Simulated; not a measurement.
# Sn8Co4, PBE: a self-consistent calculation at fixed positions

Program: an electronic-structure code (development build), plane waves with its own PAW datasets. The cell is a slab in vacuum. It was generated, and needn't be a real material.

## Input

Lengths are in Å, energies in eV and positions fractional. Keys for the starting density, mixing and convergence are left out.

```yaml
crystal:
  lattice:
    - [5.327017, 0.0, 0.0]
    - [-1.392851, -5.04375, 0.0]
    - [0.0, 0.0, 23.92190705]
  atoms:
    - { symbol: Sn, position: [0.522428, 0.751866, 0.44701661] }
    - { symbol: Sn, position: [0.067605, 0.161839, 0.61842686] }
    - { symbol: Sn, position: [0.426578, 0.244517, 0.35532284] }
    - { symbol: Sn, position: [0.985556, 0.656055, 0.53525921] }
    - { symbol: Sn, position: [0.015807, 0.649918, 0.39183668] }
    - { symbol: Sn, position: [0.586205, 0.038379, 0.56286786] }
    - { symbol: Sn, position: [0.121101, 0.166651, 0.4776829] }
    - { symbol: Sn, position: [0.653586, 0.533646, 0.64467716] }
    - { symbol: Co, position: [0.913172, 0.111451, 0.37441834] }
    - { symbol: Co, position: [0.432239, 0.499466, 0.54896553] }
    - { symbol: Co, position: [0.663232, 0.300257, 0.4616374] }
    - { symbol: Co, position: [0.192571, 0.702108, 0.63950077] }
kpoints:
  mp_grid: { grid: [4, 4, 1], shift: [0.0, 0.5, 0.0] }
magnetization:
  spin_polarized: false
scf:
  occupations: { method: fermi_dirac }
  lower_state_search: "off"
hamiltonian:
  pseudopotentials: { kind: paw }
  xc: pbe
efield:
  axis: 3
  dipole_correction: true
basis:
  ecutwfc: 420
```

## Result

- Free energy: -68695.1550 eV per cell, -5724.5962 eV per atom (its zero depends on the PAW datasets)
- Energy extrapolated to zero smearing: -68694.9762 eV per cell
- Valence electrons: 180
- k-points at the start of the run: 8
- Spin: not polarised

Electrons near each atom are the smooth valence density's integral over a sphere (radii in Å: Sn 1.40, Co 1.39). The spheres may overlap, only waves up to 11 Å⁻¹ are summed, and the values aren't ionic charges.

| Atom | Electrons |
|---|---|
| Sn 1 | 12.28 |
| Sn 2 | 12.25 |
| Sn 3 | 12.10 |
| Sn 4 | 12.30 |
| Sn 5 | 12.23 |
| Sn 6 | 12.31 |
| Sn 7 | 12.31 |
| Sn 8 | 12.20 |
| Co 9 | 16.42 |
| Co 10 | 16.73 |
| Co 11 | 16.63 |
| Co 12 | 16.35 |

Long-wave Fourier components of the smooth valence density, as its integral over the cell times exp(-iG·r), in electrons:

| h k l | d, Å | Re | Im |
|---|---|---|---|
| 0 0 1 | 23.922 | -146 | 4.67 |
| 0 0 2 | 11.961 | 67.5 | -5.14 |
| 0 0 3 | 7.974 | 7.26 | 1.23 |
| 0 0 4 | 5.981 | -39.3 | 3.15 |
| 1 0 0 | 5.135 | 0.27 | -0.47 |
| 0 1 0 | 5.044 | -13.6 | -10.9 |
| 1 0 1 | 5.021 | 12.2 | -4.96 |
| 1 0 -1 | 5.021 | -7.17 | 1.80 |
| 0 1 1 | 4.935 | -7.28 | -4.46 |
| 0 1 -1 | 4.935 | 30.0 | 23.3 |
| 0 0 5 | 4.784 | 25.0 | -3.74 |
| 1 0 2 | 4.718 | -25.2 | 12.6 |
| 1 0 -2 | 4.718 | 5.72 | -0.68 |
| 0 1 2 | 4.647 | 16.3 | 11.5 |

This state isn't known to be the ground state.
